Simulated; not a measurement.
# P2I6, r2SCAN: a self-consistent calculation at fixed positions

Program: an electronic-structure code (development build), plane waves with its own PAW datasets. The cell is a known structure type with other elements put in, then strained and with its atoms displaced. It was generated, and needn't be a real material.

## Input

Lengths are in Å, energies in eV and positions fractional. Keys for the starting density, mixing and convergence are left out.

```yaml
crystal:
  lattice:
    - [3.604917, 6.5371, -0.098405]
    - [-3.46997, 6.459188, 0.054594]
    - [-0.187482, -4.355654, 7.089656]
  atoms:
    - { symbol: P, position: [0.182743, 0.184255, 0.552744] }
    - { symbol: P, position: [0.806888, 0.821414, 0.445727] }
    - { symbol: I, position: [0.425612, 0.076247, 0.243185] }
    - { symbol: I, position: [0.737217, 0.430428, 0.250232] }
    - { symbol: I, position: [0.078813, 0.743004, 0.240663] }
    - { symbol: I, position: [0.580917, 0.926849, 0.755423] }
    - { symbol: I, position: [0.264497, 0.577347, 0.765253] }
    - { symbol: I, position: [0.924704, 0.259522, 0.760226] }
kpoints:
  mp_grid: { grid: [3, 3, 3], shift: [0.5, 0.0, 0.5] }
magnetization:
  spin_polarized: false
scf:
  occupations: { method: fermi_dirac }
  lower_state_search: "off"
hamiltonian:
  pseudopotentials: { kind: paw }
  xc: r2scan
basis:
  ecutwfc: 500
```

## Result

- Free energy: -46685.7159 eV per cell, -5835.7145 eV per atom (its zero depends on the PAW datasets)
- Energy extrapolated to zero smearing: -46685.7154 eV per cell
- Valence electrons: 112
- k-points at the start of the run: 14
- Spin: not polarised

Electrons near each atom are the smooth valence density's integral over a sphere (radii in Å: P 1.39, I 1.40). The spheres may overlap, only waves up to 11 Å⁻¹ are summed, and the values aren't ionic charges.

| Atom | Electrons |
|---|---|
| P 1 | 3.82 |
| P 2 | 3.85 |
| I 3 | 15.01 |
| I 4 | 14.98 |
| I 5 | 14.96 |
| I 6 | 14.99 |
| I 7 | 14.98 |
| I 8 | 14.96 |

Long-wave Fourier components of the smooth valence density, as its integral over the cell times exp(-iG·r), in electrons:

| h k l | d, Å | Re | Im |
|---|---|---|---|
| 0 0 1 | 7.070 | -3.13 | -0.08 |
| 1 1 -1 | 6.223 | 2.29 | 0.96 |
| 0 1 0 | 5.965 | 1.37 | 0.38 |
| 1 0 0 | 5.945 | 0.33 | 0.33 |
| 1 1 0 | 5.525 | -6.36 | 0.15 |
| 1 0 -1 | 5.491 | -5.84 | -1.77 |
| 0 1 -1 | 5.248 | -7.71 | 0.34 |
| 1 1 -2 | 4.120 | 0.47 | -1.54 |
| 0 1 1 | 4.085 | 1.83 | 0.67 |
| 1 0 1 | 3.970 | 1.71 | -1.00 |
| 2 1 -1 | 3.729 | -32.3 | 0.96 |
| 1 2 -1 | 3.659 | -29.8 | 0.75 |
| 1 0 -2 | 3.579 | 5.60 | -0.43 |
| 1 1 1 | 3.542 | 4.72 | 1.15 |

This state isn't known to be the ground state.
